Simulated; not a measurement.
# Ta2Se4, a composed functional: a self-consistent calculation at fixed positions

Program: an electronic-structure code (development build), plane waves with its own PAW datasets. The cell is a known structure type with other elements put in, at an estimated volume, with no exact symmetry. It was generated, and needn't be a real material.

## Input

Lengths are in Å, energies in eV and positions fractional. Keys for the starting density, mixing and convergence are left out.

```yaml
crystal:
  lattice:
    - [3.47761711, 0.00070535, -0.01796077]
    - [-1.73819731, 3.06872775, -0.06079616]
    - [-0.06543446, -0.29353723, 12.79440918]
  atoms:
    - { symbol: Ta, position: [0.99794, 0.998815, 0.248471] }
    - { symbol: Ta, position: [0.997121, 0.993703, 0.751764] }
    - { symbol: Se, position: [0.342558, 0.66651, 0.384115] }
    - { symbol: Se, position: [0.68063, 0.335969, 0.882055] }
    - { symbol: Se, position: [0.328649, 0.663008, 0.116973] }
    - { symbol: Se, position: [0.666463, 0.335939, 0.614933] }
kpoints:
  mp_grid: { grid: [6, 6, 2], shift: [0.0, 0.5, 0.5] }
magnetization:
  spin_polarized: false
scf:
  occupations: { method: fermi_dirac }
  lower_state_search: "off"
hamiltonian:
  pseudopotentials: { kind: paw }
  xc:
    exchange: { pbe: { weight: 1.0, kappa: 0.909, mu: 0.1576 } }
    correlation: pbe
basis:
  ecutwfc: 420
```

## Result

- Free energy: -41442.8809 eV per cell, -6907.1468 eV per atom (its zero depends on the PAW datasets)
- Energy extrapolated to zero smearing: -41442.8064 eV per cell
- Valence electrons: 90
- k-points at the start of the run: 36
- Spin: not polarised

Electrons near each atom are the smooth valence density's integral over a sphere (radii in Å: Ta 1.40, Se 1.40). The spheres may overlap, only waves up to 11 Å⁻¹ are summed, and the values aren't ionic charges.

| Atom | Electrons |
|---|---|
| Ta 1 | 11.09 |
| Ta 2 | 11.09 |
| Se 3 | 15.05 |
| Se 4 | 15.12 |
| Se 5 | 15.10 |
| Se 6 | 15.04 |

Long-wave Fourier components of the smooth valence density, as its integral over the cell times exp(-iG·r), in electrons:

| h k l | d, Å | Re | Im |
|---|---|---|---|
| 0 0 2 | 6.392 | -15.5 | 0.07 |
| 0 0 3 | 4.261 | -1.36 | -0.01 |
| 0 0 4 | 3.196 | -30.3 | -0.58 |
| 0 1 0 | 3.067 | -9.27 | 0.36 |
| 1 0 0 | 3.025 | -8.16 | 0.82 |
| 1 -1 0 | 3.025 | -8.72 | 0.48 |
| 0 1 -1 | 3.013 | -24.8 | 0.05 |
| 1 0 -1 | 2.965 | 26.7 | -0.83 |
| 1 -1 1 | 2.953 | 24.2 | -0.47 |
| 0 1 1 | 2.952 | 24.6 | -0.07 |
| 1 -1 -1 | 2.935 | -25.8 | 0.85 |
| 1 0 1 | 2.923 | -23.5 | 0.62 |
| 0 1 -2 | 2.816 | -14.2 | -0.48 |
| 1 0 -2 | 2.768 | -12.9 | -0.18 |

This state isn't known to be the ground state.
